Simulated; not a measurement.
# LuZn, PBE: a self-consistent calculation at fixed positions

Program: an electronic-structure code (development build), plane waves with its own PAW datasets. The cell is a known structure type with other elements put in, then strained and with its atoms displaced. It was generated, and needn't be a real material.

## Input

Lengths are in Å, energies in eV and positions fractional. Keys for the starting density, mixing and convergence are left out.

```yaml
crystal:
  lattice:
    - [3.658034, 0.009547, 0.040155]
    - [0.009547, 3.796703, -0.090646]
    - [0.040155, -0.090646, 3.65739]
  atoms:
    - { symbol: Lu, position: [0.090836, 0.895674, 0.076932] }
    - { symbol: Zn, position: [0.469227, 0.398521, 0.606514] }
kpoints:
  mp_grid: { grid: [5, 5, 5], shift: [0.5, 0.0, 0.0] }
magnetization:
  spin_polarized: false
scf:
  occupations: { method: fermi_dirac }
  lower_state_search: "off"
hamiltonian:
  pseudopotentials: { kind: paw }
  xc: pbe
basis:
  ecutwfc: 420
```

## Result

- Free energy: -18051.7107 eV per cell, -9025.8553 eV per atom (its zero depends on the PAW datasets)
- Energy extrapolated to zero smearing: -18051.6833 eV per cell
- Valence electrons: 37
- k-points at the start of the run: 63
- Spin: not polarised

Electrons near each atom are the smooth valence density's integral over a sphere (radii in Å: Lu 1.40, Zn 1.40). The spheres may overlap, only waves up to 11 Å⁻¹ are summed, and the values aren't ionic charges.

| Atom | Electrons |
|---|---|
| Lu 1 | 22.72 |
| Zn 2 | 11.16 |

Long-wave Fourier components of the smooth valence density, as its integral over the cell times exp(-iG·r), in electrons:

| h k l | d, Å | Re | Im |
|---|---|---|---|
| 0 1 0 | 3.793 | 7.63 | 6.09 |
| 1 0 0 | 3.657 | 6.76 | -12.1 |
| 0 0 1 | 3.654 | 9.45 | -2.99 |
| 0 1 -1 | 2.698 | 8.76 | 22.2 |
| 1 1 0 | 2.641 | 21.0 | 7.09 |
| 1 -1 0 | 2.625 | 12.3 | -18.1 |
| 1 0 1 | 2.614 | 14.6 | -17.2 |
| 0 1 1 | 2.570 | 22.9 | 2.40 |
| 1 0 -1 | 2.557 | 20.3 | 4.45 |
| 1 -1 1 | 2.184 | -4.90 | -7.54 |
| 1 1 -1 | 2.159 | 11.0 | 0.64 |
| 1 1 1 | 2.122 | 5.81 | -6.26 |
| 1 -1 -1 | 2.083 | 3.35 | -10.4 |
| 0 2 0 | 1.897 | 4.83 | 17.3 |

This state isn't known to be the ground state.
